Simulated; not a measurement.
# Pu2O2Br2, PBE: a self-consistent calculation at fixed positions

Program: an electronic-structure code (development build), plane waves with its own PAW datasets. The cell matches entry 9009178 of the Crystallography Open Database, at 1.014 times its volume per atom.

## Input

Lengths are in Å, energies in eV and positions fractional. Keys for the starting density, mixing and convergence are left out.

```yaml
crystal:
  lattice:
    - [4.041079, 0.0, 0.0]
    - [0.0, 4.041079, 0.0]
    - [0.0, 0.0, 7.606914]
  atoms:
    - { symbol: Pu, position: [0.0, 0.5, 0.16] }
    - { symbol: Pu, position: [0.5, 0.0, 0.84] }
    - { symbol: O, position: [0.0, 0.0, 0.0] }
    - { symbol: O, position: [0.5, 0.5, 0.0] }
    - { symbol: Br, position: [0.0, 0.5, 0.64] }
    - { symbol: Br, position: [0.5, 0.0, 0.36] }
kpoints:
  mp_grid: { grid: [5, 5, 3], shift: [0.5, 0.5, 0.5] }
magnetization:
  spin_polarized: false
scf:
  occupations: { method: fermi_dirac }
  lower_state_search: "off"
hamiltonian:
  pseudopotentials: { kind: paw }
  xc: pbe
basis:
  ecutwfc: 420
```

## Result

- Free energy: -36849.8719 eV per cell, -6141.6453 eV per atom (its zero depends on the PAW datasets)
- Energy extrapolated to zero smearing: -36849.3166 eV per cell
- Valence electrons: 58
- k-points at the start of the run: 12
- Spin: not polarised

Electrons near each atom are the smooth valence density's integral over a sphere (radii in Å: Pu 1.40, O 0.95, Br 1.40). The spheres may overlap, only waves up to 11 Å⁻¹ are summed, and the values aren't ionic charges.

| Atom | Electrons |
|---|---|
| Pu 1 | 13.23 |
| Pu 2 | 13.23 |
| O 3 | 5.68 |
| O 4 | 5.68 |
| Br 5 | 6.10 |
| Br 6 | 6.10 |

Long-wave Fourier components of the smooth valence density, as the integral over the cell of the density times exp(-iG·r), in electrons:

| h k l | d, Å | Re | Im |
|---|---|---|---|
| 0 0 1 | 7.607 | 18.6 | 0.00 |
| 0 0 2 | 3.804 | 0.48 | 0.00 |
| 0 1 1 | 3.569 | 0.00 | 9.43 |
| 0 1 -1 | 3.569 | 0.00 | -9.43 |
| 1 0 1 | 3.569 | 0.00 | -9.43 |
| 1 0 -1 | 3.569 | 0.00 | 9.43 |
| 1 1 0 | 2.857 | -10.4 | 0.00 |
| 1 -1 0 | 2.857 | -10.4 | 0.00 |
| 0 1 2 | 2.770 | 0.00 | 17.0 |
| 0 1 -2 | 2.770 | 0.00 | -17.0 |
| 1 0 2 | 2.770 | 0.00 | -17.0 |
| 1 0 -2 | 2.770 | 0.00 | 17.0 |
| 1 1 1 | 2.675 | 4.34 | 0.00 |
| 1 1 -1 | 2.675 | 4.34 | 0.00 |

This state isn't known to be the ground state.
